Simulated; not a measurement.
# Ba2Be4Ir2, a composed functional: a self-consistent calculation at fixed positions

Program: an electronic-structure code (development build), plane waves with its own PAW datasets. The cell is a known structure type with other elements put in, at an estimated volume. It was generated, and needn't be a real material.

## Input

Lengths are in Å, energies in eV and positions fractional. Keys for the starting density, mixing and convergence are left out.

```yaml
crystal:
  lattice:
    - [3.88137754, 0.0, 0.0]
    - [1.94068927, -5.04018776, 0.0]
    - [0.0, 0.0, -7.0570509]
  atoms:
    - { symbol: Ba, position: [0.05421, 0.89158, 0.75] }
    - { symbol: Ba, position: [0.94579, 0.10842, 0.25] }
    - { symbol: Be, position: [0.33619, 0.32762, 0.94503] }
    - { symbol: Be, position: [0.66381, 0.67238, 0.44503] }
    - { symbol: Be, position: [0.66381, 0.67238, 0.05497] }
    - { symbol: Be, position: [0.33619, 0.32762, 0.55497] }
    - { symbol: Ir, position: [0.78136, 0.43728, 0.75] }
    - { symbol: Ir, position: [0.21864, 0.56272, 0.25] }
kpoints:
  mp_grid: { grid: [5, 4, 3], shift: [0.5, 0.0, 0.0] }
magnetization:
  spin_polarized: false
scf:
  occupations: { method: cold, width: 0.0268 }
  lower_state_search: "off"
hamiltonian:
  pseudopotentials: { kind: paw }
  xc: { exchange: { rpbe: 0.12, pbe: 0.88 }, correlation: pbe }
basis:
  ecutwfc: 420
```

## Result

- Free energy: -36145.7241 eV per cell, -4518.2155 eV per atom (its zero depends on the PAW datasets)
- Energy extrapolated to zero smearing: -36145.7240 eV per cell
- Valence electrons: 62
- k-points at the start of the run: 22
- Spin: not polarised

Electrons near each atom are the smooth valence density's integral over a sphere (radii in Å: Ba 1.40, Be 1.31, Ir 1.40). The spheres may overlap, only waves up to 11 Å⁻¹ are summed, and the values aren't ionic charges.

| Atom | Electrons |
|---|---|
| Ba 1 | 7.61 |
| Ba 2 | 7.61 |
| Be 3 | 1.86 |
| Be 4 | 1.86 |
| Be 5 | 1.86 |
| Be 6 | 1.86 |
| Ir 7 | 16.14 |
| Ir 8 | 16.14 |

Long-wave Fourier components of the smooth valence density, as its integral over the cell times exp(-iG·r), in electrons:

| h k l | d, Å | Re | Im |
|---|---|---|---|
| 0 1 0 | 5.040 | -18.1 | 0.00 |
| 0 1 1 | 4.101 | 4.14 | 0.00 |
| 0 1 -1 | 4.101 | -4.14 | 0.00 |
| 1 0 0 | 3.622 | 11.6 | 0.00 |
| 1 1 0 | 3.622 | 11.6 | 0.00 |
| 0 0 2 | 3.529 | -29.5 | 0.00 |
| 1 0 1 | 3.223 | -17.6 | 0.00 |
| 1 0 -1 | 3.223 | 17.6 | 0.00 |
| 1 1 1 | 3.223 | 17.6 | 0.00 |
| 1 1 -1 | 3.223 | -17.6 | 0.00 |
| 0 1 2 | 2.891 | 12.0 | 0.00 |
| 0 1 -2 | 2.891 | 12.0 | 0.00 |
| 1 2 0 | 2.540 | -5.58 | 0.00 |
| 1 -1 0 | 2.540 | -5.56 | 0.00 |

This state isn't known to be the ground state.
